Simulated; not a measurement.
# CsNdP2, PBEsol with spin-orbit coupling: a self-consistent calculation at fixed positions

Program: an electronic-structure code (development build), plane waves with its own PAW datasets. The cell is a known structure type with other elements put in, then strained and with its atoms displaced. It was generated, and needn't be a real material.

## Input

Lengths are in Å, energies in eV and positions fractional. Keys for the starting density, mixing and convergence are left out.

```yaml
crystal:
  lattice:
    - [1.986044, 3.583346, -0.061763]
    - [-2.23059, 3.724535, -0.092229]
    - [-2.090663, 1.118119, 8.39162]
  atoms:
    - { symbol: Cs, position: [0.506813, 0.988106, 0.49836] }
    - { symbol: Nd, position: [0.990588, 0.010735, 0.002375], spin: 3, spin_axis: [-0.23975, 0.12822, 0.96233] }
    - { symbol: P, position: [0.284879, 0.43077, 0.809515] }
    - { symbol: P, position: [0.732599, 0.542891, 0.191376] }
kpoints:
  mp_grid: { grid: [5, 5, 2], shift: [0.5, 0.0, 0.5] }
magnetization:
  noncollinear: true
  spin_orbit: true
scf:
  occupations: { method: methfessel_paxton, width: 0.0512 }
hamiltonian:
  pseudopotentials: { kind: paw_fr }
  xc: pbesol
basis:
  ecutwfc: 420
```

## Result

- Free energy: -14314.4800 eV per cell, -3578.6200 eV per atom (its zero depends on the PAW datasets)
- Energy extrapolated to zero smearing: -14314.4802 eV per cell
- Valence electrons: 33
- k-points at the start of the run: 50
- Spin: spinor wavefunctions
- Total spin moment of the cell: about (-0.5, 2.1, 1.3) μB

Electrons near each atom are the smooth valence density's integral over a sphere (radii in Å: Cs 1.40, Nd 1.40, P 1.39). The spheres may overlap, only waves up to 11 Å⁻¹ are summed, and the values aren't ionic charges. The spin moments are the program's own, under a smooth weight round each atom that overlaps its neighbours', so an atom can show some of a neighbour's spin and they needn't add up to the total.

| Atom | Electrons | Spin moment (x, y, z), μB |
|---|---|---|
| Cs 1 | 6.69 | 0.00, -0.01, 0.00 |
| Nd 2 | 11.50 | -0.57, 2.26, 1.32 |
| P 3 | 4.25 | 0.02, -0.07, -0.04 |
| P 4 | 4.26 | 0.02, -0.07, -0.04 |

Long-wave Fourier components of the smooth valence density, as its integral over the cell times exp(-iG·r), in electrons:

| h k l | d, Å | Re | Im |
|---|---|---|---|
| 0 0 1 | 8.427 | 8.12 | -0.27 |
| 0 0 2 | 4.213 | 9.44 | -0.14 |
| 0 1 1 | 3.697 | 3.77 | -1.05 |
| 0 1 0 | 3.631 | 7.40 | -0.63 |
| 1 1 0 | 3.629 | 2.88 | -0.24 |
| 1 0 0 | 3.506 | 2.92 | 0.69 |
| 1 1 1 | 3.466 | 6.90 | -0.13 |
| 1 0 -1 | 3.422 | 6.83 | 0.61 |
| 1 1 -1 | 3.215 | 14.0 | 0.23 |
| 0 1 2 | 3.184 | 14.0 | -0.07 |
| 1 0 1 | 3.079 | 13.1 | 0.01 |
| 0 1 -1 | 3.061 | 1.13 | -0.78 |
| 1 0 -2 | 2.916 | 1.67 | 0.84 |
| 1 1 2 | 2.902 | 1.72 | -0.42 |

This state isn't known to be the ground state. An open f shell has many self-consistent states, and a run often ends in a higher one.
